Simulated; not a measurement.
# S7P2Hg2, PBE: a self-consistent calculation at fixed positions

Program: an electronic-structure code (development build), plane waves with its own PAW datasets. The cell is strained, with displaced atoms. It was generated, and needn't be a real material.

## Input

Lengths are in Å, energies in eV and positions fractional. Keys for the starting density, mixing and convergence are left out.

```yaml
crystal:
  lattice:
    - [0.131638, 5.847422, -0.209678]
    - [5.181937, -2.800737, 0.031968]
    - [1.979694, 0.328052, -7.886057]
  atoms:
    - { symbol: S, position: [0.783572, 0.054534, 0.758901] }
    - { symbol: S, position: [0.719492, 0.945046, 0.245295] }
    - { symbol: S, position: [0.650358, 0.535014, 0.633896] }
    - { symbol: S, position: [0.111096, 0.498116, 0.367662] }
    - { symbol: P, position: [0.914201, 0.828075, 0.700157] }
    - { symbol: P, position: [0.115665, 0.171149, 0.2787] }
    - { symbol: Hg, position: [0.194099, 0.436635, 0.803527] }
    - { symbol: Hg, position: [0.810161, 0.578137, 0.214028] }
    - { symbol: S, position: [0.081957, 0.740811, 0.910497] }
    - { symbol: S, position: [0.369366, 0.258861, 0.10172] }
    - { symbol: S, position: [0.218032, 0.993653, 0.507824] }
kpoints:
  mp_grid: { grid: [4, 4, 3], shift: [0.5, 0.5, 0.5] }
magnetization:
  spin_polarized: false
scf:
  occupations: { method: fermi_dirac }
  lower_state_search: "off"
hamiltonian:
  pseudopotentials: { kind: paw }
  xc: pbe
basis:
  ecutwfc: 420
```

## Result

- Free energy: -35452.6410 eV per cell, -3222.9674 eV per atom (its zero depends on the PAW datasets)
- Energy extrapolated to zero smearing: -35452.6409 eV per cell
- Valence electrons: 92
- k-points at the start of the run: 24
- Spin: not polarised

Electrons near each atom are the smooth valence density's integral over a sphere (radii in Å: S 1.32, P 1.39, Hg 1.40). The spheres may overlap, only waves up to 11 Å⁻¹ are summed, and the values aren't ionic charges.

| Atom | Electrons |
|---|---|
| S 1 | 5.55 |
| S 2 | 5.30 |
| S 3 | 5.53 |
| S 4 | 5.34 |
| P 5 | 6.02 |
| P 6 | 5.58 |
| Hg 7 | 18.55 |
| Hg 8 | 18.63 |
| S 9 | 5.44 |
| S 10 | 5.71 |
| S 11 | 5.56 |

Long-wave Fourier components of the smooth valence density, as the integral over the cell of the density times exp(-iG·r), in electrons:

| h k l | d, Å | Re | Im |
|---|---|---|---|
| 0 0 1 | 7.843 | 4.94 | -0.74 |
| 1 0 0 | 5.115 | 19.9 | -0.83 |
| 0 1 0 | 5.071 | -23.2 | 2.55 |
| 1 -1 0 | 4.998 | 10.3 | -2.48 |
| 0 1 1 | 4.861 | -2.18 | -1.29 |
| 1 0 1 | 4.716 | 21.6 | -1.21 |
| 1 -1 -1 | 4.345 | 22.5 | 2.23 |
| 1 -1 1 | 4.096 | -23.1 | 0.34 |
| 1 0 -1 | 3.953 | -17.8 | -2.63 |
| 0 0 2 | 3.921 | -31.3 | 1.74 |
| 0 1 -1 | 3.836 | -12.3 | -1.19 |
| 0 1 2 | 3.574 | 20.0 | -4.12 |
| 1 0 2 | 3.446 | 7.96 | -2.51 |
| 1 -1 -2 | 3.187 | 13.9 | 0.39 |

This state isn't known to be the ground state.
